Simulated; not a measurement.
# Nb5Sr2O9, r2SCAN: a self-consistent calculation at fixed positions

Program: an electronic-structure code (development build), plane waves with its own PAW datasets. The cell is strained, with displaced atoms. It was generated, and needn't be a real material.

## Input

Lengths are in Å, energies in eV and positions fractional. Keys for the starting density, mixing and convergence are left out.

```yaml
crystal:
  lattice:
    - [4.101405, 0.007991, -0.004127]
    - [0.007991, 4.142527, -0.060431]
    - [-0.012005, -0.175768, 12.064352]
  atoms:
    - { symbol: Nb, position: [0.001664, 0.515787, 0.496568] }
    - { symbol: Nb, position: [0.489187, 0.99422, 0.501524] }
    - { symbol: Nb, position: [0.50937, 0.485973, 0.336718] }
    - { symbol: Nb, position: [0.503197, 0.504981, 0.67734] }
    - { symbol: Nb, position: [0.500473, 0.519816, 0.994295] }
    - { symbol: Sr, position: [0.997779, 0.994531, 0.165519] }
    - { symbol: Sr, position: [0.990322, 0.011197, 0.827717] }
    - { symbol: O, position: [0.001382, 0.991147, 0.506592] }
    - { symbol: O, position: [0.991816, 0.514609, 0.321684] }
    - { symbol: O, position: [0.491053, 0.988772, 0.321054] }
    - { symbol: O, position: [0.981386, 0.513665, 0.676414] }
    - { symbol: O, position: [0.505004, 0.021888, 0.675958] }
    - { symbol: O, position: [0.506715, 0.495, 0.16198] }
    - { symbol: O, position: [0.520957, 0.50048, 0.840458] }
    - { symbol: O, position: [0.011166, 0.509385, 0.99623] }
    - { symbol: O, position: [0.487231, 0.008522, 0.001547] }
kpoints:
  mp_grid: { grid: [5, 4, 2], shift: [0.5, 0.5, 0.5] }
magnetization:
  spin_polarized: false
scf:
  occupations: { method: fermi_dirac }
  lower_state_search: "off"
hamiltonian:
  pseudopotentials: { kind: paw }
  xc: r2scan
basis:
  ecutwfc: 500
```

## Result

- Free energy: -35066.0074 eV per cell, -2191.6255 eV per atom (its zero depends on the PAW datasets)
- Energy extrapolated to zero smearing: -35065.9489 eV per cell
- Valence electrons: 139
- k-points at the start of the run: 20
- Spin: not polarised

Electrons near each atom are the smooth valence density's integral over a sphere (radii in Å: Nb 1.40, Sr 1.40, O 0.95). The spheres may overlap, only waves up to 11 Å⁻¹ are summed, and the values aren't ionic charges.

| Atom | Electrons |
|---|---|
| Nb 1 | 11.84 |
| Nb 2 | 11.83 |
| Nb 3 | 11.80 |
| Nb 4 | 11.97 |
| Nb 5 | 12.00 |
| Sr 6 | 7.97 |
| Sr 7 | 7.99 |
| O 8 | 5.91 |
| O 9 | 5.82 |
| O 10 | 5.79 |
| O 11 | 5.82 |
| O 12 | 5.82 |
| O 13 | 5.75 |
| O 14 | 5.88 |
| O 15 | 5.76 |
| O 16 | 5.74 |

Long-wave Fourier components of the smooth valence density, as its integral over the cell times exp(-iG·r), in electrons:

| h k l | d, Å | Re | Im |
|---|---|---|---|
| 0 0 1 | 12.060 | -13.4 | 1.17 |
| 0 0 2 | 6.030 | 10.9 | 1.17 |
| 0 1 0 | 4.141 | -19.6 | 2.35 |
| 1 0 0 | 4.101 | -19.6 | 1.31 |
| 0 0 3 | 4.020 | 10.9 | -0.96 |
| 0 1 -1 | 3.952 | -4.99 | -0.27 |
| 1 0 -1 | 3.885 | -3.48 | 0.36 |
| 0 1 1 | 3.882 | -4.06 | -0.80 |
| 1 0 1 | 3.881 | -5.60 | -0.35 |
| 0 1 -2 | 3.461 | 3.61 | 5.10 |
| 1 0 -2 | 3.394 | 4.04 | -1.67 |
| 1 0 2 | 3.388 | 3.45 | -3.70 |
| 0 1 2 | 3.368 | 4.00 | -0.44 |
| 0 0 4 | 3.015 | 14.1 | 1.70 |

This state isn't known to be the ground state.
